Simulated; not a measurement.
# PbDyAu, PBE: a self-consistent calculation at fixed positions

Program: an electronic-structure code (development build), plane waves with its own PAW datasets. The cell matches entry 1510122 of the Crystallography Open Database, at 0.995 times its volume per atom.

## Input

Lengths are in Å, energies in eV and positions fractional. Keys for the starting density, mixing and convergence are left out.

```yaml
crystal:
  lattice:
    - [0.0, 3.358766, 3.358766]
    - [3.358766, 0.0, 3.358766]
    - [3.358766, 3.358766, 0.0]
  atoms:
    - { symbol: Pb, position: [0.0, 0.0, 0.0] }
    - { symbol: Dy, position: [0.5, 0.5, 0.5] }
    - { symbol: Au, position: [0.25, 0.25, 0.25] }
kpoints:
  mp_grid: { grid: [5, 5, 5], shift: [0.0, 0.0, 0.0] }
magnetization:
  spin_polarized: false
scf:
  occupations: { method: fermi_dirac }
  lower_state_search: "off"
hamiltonian:
  pseudopotentials: { kind: paw }
  xc: pbe
basis:
  ecutwfc: 420
```

## Result

- Free energy: -35659.2947 eV per cell, -11886.4316 eV per atom (its zero depends on the PAW datasets)
- Energy extrapolated to zero smearing: -35658.8918 eV per cell
- Valence electrons: 53
- k-points at the start of the run: 10
- Spin: not polarised

Electrons near each atom are the smooth valence density's integral over a sphere (radii in Å: Pb 1.40, Dy 1.40, Au 1.40). The spheres may overlap, only waves up to 11 Å⁻¹ are summed, and the values aren't ionic charges.

| Atom | Electrons |
|---|---|
| Pb 1 | 12.17 |
| Dy 2 | 17.94 |
| Au 3 | 18.03 |

Long-wave Fourier components of the smooth valence density, as its integral over the cell times exp(-iG·r), in electrons:

| h k l | d, Å | Re | Im |
|---|---|---|---|
| 0 0 1 | 3.878 | -5.38 | -14.1 |
| 0 1 0 | 3.878 | -5.38 | -14.1 |
| 1 0 0 | 3.878 | -5.38 | -14.1 |
| 1 1 1 | 3.878 | -5.38 | 14.1 |
| 0 1 1 | 3.359 | 9.16 | 0.00 |
| 1 0 1 | 3.359 | 9.16 | 0.00 |
| 1 1 0 | 3.359 | 9.16 | 0.00 |
| 0 1 -1 | 2.375 | 25.1 | 0.00 |
| 1 0 -1 | 2.375 | 25.1 | 0.00 |
| 1 1 2 | 2.375 | 25.1 | 0.00 |
| 1 2 1 | 2.375 | 25.1 | 0.00 |
| 1 -1 0 | 2.375 | 25.1 | 0.00 |
| 2 1 1 | 2.375 | 25.1 | 0.00 |
| 1 1 -1 | 2.025 | -4.51 | -7.09 |

This state isn't known to be the ground state.
